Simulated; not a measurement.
# Hg2La, r2SCAN: a self-consistent calculation at fixed positions

Program: an electronic-structure code (development build), plane waves with its own PAW datasets. The cell is a known structure type with other elements put in, at an estimated volume. It was generated, and needn't be a real material.

## Input

Lengths are in Å, energies in eV and positions fractional. Keys for the starting density, mixing and convergence are left out.

```yaml
crystal:
  lattice:
    - [2.5121, 4.351083, 0.0]
    - [-2.5121, 4.351083, 0.0]
    - [0.0, 0.0, 3.610292]
  atoms:
    - { symbol: Hg, position: [0.3333, 0.3334, 0.5] }
    - { symbol: Hg, position: [0.6666, 0.6667, 0.5] }
    - { symbol: La, position: [0.0, 0.0, 0.0] }
kpoints:
  mp_grid: { grid: [4, 4, 5], shift: [0.0, 0.0, 0.0] }
magnetization:
  spin_polarized: false
scf:
  occupations: { method: fermi_dirac }
  lower_state_search: "off"
hamiltonian:
  pseudopotentials: { kind: paw }
  xc: r2scan
basis:
  ecutwfc: 500
```

## Result

- Free energy: -33922.1098 eV per cell, -11307.3699 eV per atom (its zero depends on the PAW datasets)
- Energy extrapolated to zero smearing: -33922.0752 eV per cell
- Valence electrons: 51
- k-points at the start of the run: 21
- Spin: not polarised

Electrons near each atom are the smooth valence density's integral over a sphere (radii in Å: Hg 1.40, La 1.40). The spheres may overlap, only waves up to 11 Å⁻¹ are summed, and the values aren't ionic charges.

| Atom | Electrons |
|---|---|
| Hg 1 | 18.69 |
| Hg 2 | 18.69 |
| La 3 | 8.17 |

Long-wave Fourier components of the smooth valence density, as its integral over the cell times exp(-iG·r), in electrons:

| h k l | d, Å | Re | Im |
|---|---|---|---|
| 0 1 0 | 4.351 | -9.40 | 0.01 |
| 1 0 0 | 4.351 | -9.40 | -0.01 |
| 1 1 0 | 4.351 | -9.39 | 0.00 |
| 0 0 1 | 3.610 | -23.5 | 0.00 |
| 0 1 1 | 2.778 | 15.1 | 0.00 |
| 0 1 -1 | 2.778 | 15.1 | 0.00 |
| 1 0 1 | 2.778 | 15.1 | 0.00 |
| 1 0 -1 | 2.778 | 15.1 | 0.00 |
| 1 1 1 | 2.778 | 15.1 | 0.00 |
| 1 1 -1 | 2.778 | 15.1 | 0.00 |
| 1 -1 0 | 2.512 | 23.7 | 0.01 |
| 1 2 0 | 2.512 | 23.7 | -0.01 |
| 2 1 0 | 2.512 | 23.7 | 0.01 |
| 0 2 0 | 2.175 | -6.84 | 0.01 |

This state isn't known to be the ground state.
